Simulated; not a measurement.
# Fe2Se2, r2SCAN with spin-orbit coupling: a self-consistent calculation at fixed positions

Program: an electronic-structure code (development build), plane waves with its own PAW datasets. The cell is a known structure type with other elements put in, at an estimated volume. It was generated, and needn't be a real material.

## Input

Lengths are in Å, energies in eV and positions fractional. Keys for the starting density, mixing and convergence are left out.

```yaml
crystal:
  lattice:
    - [3.876418, 0.0, 0.0]
    - [1.938209, -5.263745, 0.0]
    - [0.0, 0.0, -3.883614]
  atoms:
    - { symbol: Fe, position: [0.12, 0.76, 0.75], spin: 4, spin_axis: [0.0, 0.0, -1.0] }
    - { symbol: Fe, position: [0.88, 0.24, 0.25], spin: -4, spin_axis: [0.0, 0.0, -1.0] }
    - { symbol: Se, position: [0.356, 0.288, 0.75] }
    - { symbol: Se, position: [0.644, 0.712, 0.25] }
kpoints:
  mp_grid: { grid: [5, 4, 5], shift: [0.5, 0.0, 0.0] }
magnetization:
  noncollinear: true
  spin_orbit: true
scf:
  occupations: { method: fermi_dirac }
hamiltonian:
  pseudopotentials: { kind: paw_fr }
  xc: r2scan
basis:
  ecutwfc: 500
```

## Result

- Free energy: -19918.6797 eV per cell, -4979.6699 eV per atom (its zero depends on the PAW datasets)
- Energy extrapolated to zero smearing: -19918.6479 eV per cell
- Valence electrons: 64
- k-points at the start of the run: 60
- Spin: spinor wavefunctions
- Total spin moment of the cell: about (0.0, 0.0, 0.0) μB

Electrons near each atom are the smooth valence density's integral over a sphere (radii in Å: Fe 1.40, Se 1.40). The spheres may overlap, only waves up to 11 Å⁻¹ are summed, and the values aren't ionic charges. The spin moments are the program's own, under a smooth weight round each atom that overlaps its neighbours', so an atom can show some of a neighbour's spin and they needn't add up to the total.

| Atom | Electrons | Spin moment (x, y, z), μB |
|---|---|---|
| Fe 1 | 14.97 | 0.00, 0.00, -3.28 |
| Fe 2 | 14.97 | 0.00, 0.00, 3.28 |
| Se 3 | 15.09 | 0.00, 0.00, 0.04 |
| Se 4 | 15.09 | 0.00, 0.00, -0.04 |

Long-wave Fourier components of the smooth valence density, as the integral over the cell of the density times exp(-iG·r), in electrons:

| h k l | d, Å | Re | Im |
|---|---|---|---|
| 0 1 0 | 5.264 | -4.89 | 0.00 |
| 1 0 0 | 3.638 | 3.05 | 0.00 |
| 1 1 0 | 3.638 | 3.05 | 0.00 |
| 0 1 1 | 3.125 | -1.26 | 0.00 |
| 0 1 -1 | 3.125 | 1.26 | 0.00 |
| 1 0 1 | 2.655 | 30.2 | 0.00 |
| 1 0 -1 | 2.655 | -30.2 | 0.00 |
| 1 1 1 | 2.655 | -30.2 | 0.00 |
| 1 1 -1 | 2.655 | 30.2 | 0.00 |
| 0 2 0 | 2.632 | -38.3 | 0.00 |
| 1 2 0 | 2.602 | 4.62 | 0.00 |
| 1 -1 0 | 2.602 | 4.62 | 0.00 |
| 0 2 1 | 2.179 | -9.93 | 0.00 |
| 0 2 -1 | 2.179 | 9.93 | 0.00 |

This state isn't known to be the ground state.
